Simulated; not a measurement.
# NiAgO2, a composed functional: a self-consistent calculation at fixed positions

Program: an electronic-structure code (development build), plane waves with its own PAW datasets. The cell matches entry 1509486 of the Crystallography Open Database, at 0.999 times its volume per atom.

## Input

Lengths are in Å, energies in eV and positions fractional. Keys for the starting density, mixing and convergence are left out.

```yaml
crystal:
  lattice:
    - [1.46891577, 0.84808269, 6.12089553]
    - [-1.46891577, 0.84808269, 6.12089553]
    - [0.0, -1.69615539, 6.12089553]
  atoms:
    - { symbol: Ni, position: [0.5, 0.5, 0.5], spin: 2.0 }
    - { symbol: Ag, position: [0.0, 0.0, 0.0] }
    - { symbol: O, position: [0.1155, 0.1155, 0.1155] }
    - { symbol: O, position: [0.8845, 0.8845, 0.8845] }
kpoints:
  mp_grid: { grid: [4, 4, 4], shift: [0, 0, 0] }
magnetization:
  spin_polarized: true
scf:
  occupations: { method: fermi_dirac }
hamiltonian:
  pseudopotentials: { kind: paw }
  xc: { preset: r2scan0, exx: 0.154 }
basis:
  ecutwfc: 500
```

## Result

The hybrid ran on the mesh above. Its free energy and density were then corrected to a 7×7×7 mesh, by adding the change that an r2SCAN run showed between the two meshes.

- Free energy: -14581.6943 eV per cell, -3645.4236 eV per atom (its zero depends on the PAW datasets)
- Valence electrons: 49
- Spin: collinear
- Total spin moment of the cell: about 1.0 μB

Electrons near each atom are the smooth valence density's integral over a sphere (radii in Å: Ni 1.38, Ag 1.40, O 0.95). The spheres may overlap, only waves up to 11 Å⁻¹ are summed, and the values aren't ionic charges. The spin moments are the program's own, from other spheres that don't overlap.

| Atom | Electrons | Spin moment, μB |
|---|---|---|
| Ni 1 | 18.43 | 1.17 |
| Ag 2 | 18.09 | -0.03 |
| O 3 | 5.71 | -0.10 |
| O 4 | 5.71 | -0.10 |

Long-wave Fourier components of the smooth valence density, as its integral over the cell times exp(-iG·r), in electrons:

| h k l | d, Å | Re | Im |
|---|---|---|---|
| 1 1 1 | 6.121 | -5.95 | 0.00 |
| 2 2 2 | 3.060 | 23.2 | 0.00 |
| 0 0 1 | 2.520 | 4.50 | 0.00 |
| 0 1 0 | 2.520 | 4.51 | 0.00 |
| 1 0 0 | 2.520 | 4.50 | 0.00 |
| 0 1 1 | 2.452 | 23.6 | 0.00 |
| 1 0 1 | 2.452 | 23.6 | 0.00 |
| 1 1 0 | 2.452 | 23.6 | 0.00 |
| 1 1 2 | 2.225 | 14.3 | 0.00 |
| 1 2 1 | 2.225 | 14.3 | 0.00 |
| 2 1 1 | 2.225 | 14.3 | 0.00 |
| 1 2 2 | 2.091 | -7.53 | 0.00 |
| 2 1 2 | 2.091 | -7.48 | 0.00 |
| 2 2 1 | 2.091 | -7.53 | 0.00 |

This state isn't known to be the ground state.
